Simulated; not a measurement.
# In10N10, r2SCAN: a self-consistent calculation at fixed positions

Program: an electronic-structure code (development build), plane waves with its own PAW datasets. The cell is a slab in vacuum. It was generated, and needn't be a real material.

## Input

Lengths are in Å, energies in eV and positions fractional. Keys for the starting density, mixing and convergence are left out.

```yaml
crystal:
  lattice:
    - [3.584036, 0.0, 0.0]
    - [-1.86585, -6.427525, 0.0]
    - [0.0, 0.0, 30.21969048]
  atoms:
    - { symbol: In, position: [0.831229, 0.948521, 0.30356192] }
    - { symbol: In, position: [0.177301, 0.708406, 0.38601854] }
    - { symbol: In, position: [0.537202, 0.445566, 0.46889205] }
    - { symbol: In, position: [0.038464, 0.285211, 0.55306146] }
    - { symbol: In, position: [0.392871, 0.052713, 0.64663962] }
    - { symbol: In, position: [0.49546, 0.430888, 0.30030952] }
    - { symbol: In, position: [0.968256, 0.180244, 0.3907633] }
    - { symbol: In, position: [0.311365, 0.912673, 0.48159154] }
    - { symbol: In, position: [0.720465, 0.684292, 0.57330424] }
    - { symbol: In, position: [0.008827, 0.496157, 0.67255749] }
    - { symbol: "N", position: [0.914304, 0.281209, 0.33090575] }
    - { symbol: "N", position: [0.296849, 0.020204, 0.41375189] }
    - { symbol: "N", position: [0.663771, 0.731777, 0.50726091] }
    - { symbol: "N", position: [0.091613, 0.558948, 0.58800198] }
    - { symbol: "N", position: [0.472071, 0.316667, 0.67533069] }
    - { symbol: "N", position: [0.618423, 0.690522, 0.34118801] }
    - { symbol: "N", position: [0.011062, 0.424154, 0.43623869] }
    - { symbol: "N", position: [0.407313, 0.213352, 0.5173953] }
    - { symbol: "N", position: [0.842836, 0.975499, 0.59268514] }
    - { symbol: "N", position: [0.115045, 0.765054, 0.69969048] }
kpoints:
  mp_grid: { grid: [5, 3, 1], shift: [0.0, 0.5, 0.0] }
magnetization:
  spin_polarized: false
scf:
  occupations: { method: fermi_dirac }
hamiltonian:
  pseudopotentials: { kind: paw }
  xc: r2scan
basis:
  ecutwfc: 500
efield:
  axis: 3
  dipole_correction: true
```

## Result

- Free energy: -59952.7460 eV per cell, -2997.6373 eV per atom (its zero depends on the PAW datasets)
- Energy extrapolated to zero smearing: -59952.5614 eV per cell
- Valence electrons: 180
- k-points at the start of the run: 8
- Spin: not polarised

Electrons near each atom are the smooth valence density's integral over a sphere (radii in Å: In 1.40, N 1.02). The spheres may overlap, only waves up to 11 Å⁻¹ are summed, and the values aren't ionic charges.

| Atom | Electrons |
|---|---|
| In 1 | 11.54 |
| In 2 | 11.55 |
| In 3 | 11.95 |
| In 4 | 11.92 |
| In 5 | 11.56 |
| In 6 | 11.51 |
| In 7 | 12.07 |
| In 8 | 11.55 |
| In 9 | 12.37 |
| In 10 | 11.89 |
| N 11 | 4.88 |
| N 12 | 4.92 |
| N 13 | 4.86 |
| N 14 | 5.01 |
| N 15 | 4.89 |
| N 16 | 4.93 |
| N 17 | 4.94 |
| N 18 | 4.99 |
| N 19 | 4.72 |
| N 20 | 4.51 |

Long-wave Fourier components of the smooth valence density, as its integral over the cell times exp(-iG·r), in electrons:

| h k l | d, Å | Re | Im |
|---|---|---|---|
| 0 0 1 | 30.220 | -127 | -11.2 |
| 0 0 2 | 15.110 | 23.3 | 6.72 |
| 0 0 3 | 10.073 | 34.2 | 5.45 |
| 0 0 4 | 7.555 | -16.8 | -7.40 |
| 0 1 0 | 6.428 | -8.93 | -3.05 |
| 0 1 1 | 6.287 | 3.98 | -2.19 |
| 0 1 -1 | 6.287 | 6.90 | 6.23 |
| 0 0 5 | 6.044 | -19.7 | -0.95 |
| 0 1 2 | 5.915 | 0.81 | 4.39 |
| 0 1 -2 | 5.915 | -0.24 | -3.84 |
| 0 1 3 | 5.418 | -0.47 | -2.40 |
| 0 1 -3 | 5.418 | -0.33 | -0.91 |
| 0 0 6 | 5.037 | 19.2 | 3.27 |
| 0 1 4 | 4.896 | -1.78 | -0.74 |

This state isn't known to be the ground state.
